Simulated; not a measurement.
# H4S4Li4, r2SCAN: a self-consistent calculation at fixed positions

Program: an electronic-structure code (development build), plane waves with its own PAW datasets. The cell is strained, with displaced atoms. It was generated, and needn't be a real material.

## Input

Lengths are in Å, energies in eV and positions fractional. Keys for the starting density, mixing and convergence are left out.

```yaml
crystal:
  lattice:
    - [5.991872, 0.004735, 0.018758]
    - [0.003032, 3.920199, 0.040224]
    - [0.023897, 0.080017, 8.038331]
  atoms:
    - { symbol: H, position: [0.997673, 0.994205, 0.435213] }
    - { symbol: H, position: [0.997979, 0.010275, 0.932579] }
    - { symbol: H, position: [0.496357, 0.122213, 0.00168] }
    - { symbol: H, position: [0.504097, 0.876558, 0.500647] }
    - { symbol: S, position: [0.499434, 0.459258, 0.00508] }
    - { symbol: S, position: [0.501014, 0.526192, 0.502837] }
    - { symbol: S, position: [0.998491, 0.99877, 0.266758] }
    - { symbol: S, position: [0.003975, 0.992216, 0.761884] }
    - { symbol: Li, position: [0.245152, 0.506775, 0.752431] }
    - { symbol: Li, position: [0.749252, 0.492316, 0.247657] }
    - { symbol: Li, position: [0.751633, 0.501449, 0.748515] }
    - { symbol: Li, position: [0.249422, 0.502579, 0.245426] }
kpoints:
  mp_grid: { grid: [3, 5, 3], shift: [0.5, 0.0, 0.5] }
magnetization:
  spin_polarized: false
scf:
  occupations: { method: fermi_dirac, width: 0.0823 }
  lower_state_search: "off"
hamiltonian:
  pseudopotentials: { kind: paw }
  xc: r2scan
basis:
  ecutwfc: 500
```

## Result

- Free energy: -4517.9491 eV per cell, -376.4958 eV per atom (its zero depends on the PAW datasets)
- Energy extrapolated to zero smearing: -4517.9491 eV per cell
- Valence electrons: 40
- k-points at the start of the run: 23
- Spin: not polarised

Electrons near each atom are the smooth valence density's integral over a sphere (radii in Å: H 0.66, S 1.32, Li 1.40). The spheres may overlap, only waves up to 11 Å⁻¹ are summed, and the values aren't ionic charges.

| Atom | Electrons |
|---|---|
| H 1 | 0.74 |
| H 2 | 0.72 |
| H 3 | 0.78 |
| H 4 | 0.73 |
| S 5 | 5.57 |
| S 6 | 5.51 |
| S 7 | 5.55 |
| S 8 | 5.53 |
| Li 9 | 2.79 |
| Li 10 | 2.78 |
| Li 11 | 2.75 |
| Li 12 | 2.77 |

Long-wave Fourier components of the smooth valence density, as its integral over the cell times exp(-iG·r), in electrons:

| h k l | d, Å | Re | Im |
|---|---|---|---|
| 0 0 1 | 8.037 | -0.06 | -0.06 |
| 1 0 0 | 5.992 | 0.09 | -0.04 |
| 1 0 -1 | 4.790 | -0.30 | -0.37 |
| 0 0 2 | 4.019 | -6.19 | 1.99 |
| 0 1 0 | 3.920 | -6.04 | -0.11 |
| 0 1 1 | 3.551 | -0.47 | -2.45 |
| 0 1 -1 | 3.495 | 0.20 | -2.53 |
| 1 0 2 | 3.347 | -13.1 | 2.61 |
| 1 0 -2 | 3.328 | -13.1 | -2.45 |
| 1 1 0 | 3.282 | 12.7 | 0.40 |
| 1 -1 0 | 3.278 | 12.3 | -0.48 |
| 1 1 1 | 3.061 | -0.08 | 1.99 |
| 1 -1 -1 | 3.050 | -0.29 | -1.95 |
| 1 -1 1 | 3.021 | -0.01 | -2.02 |

This state isn't known to be the ground state.
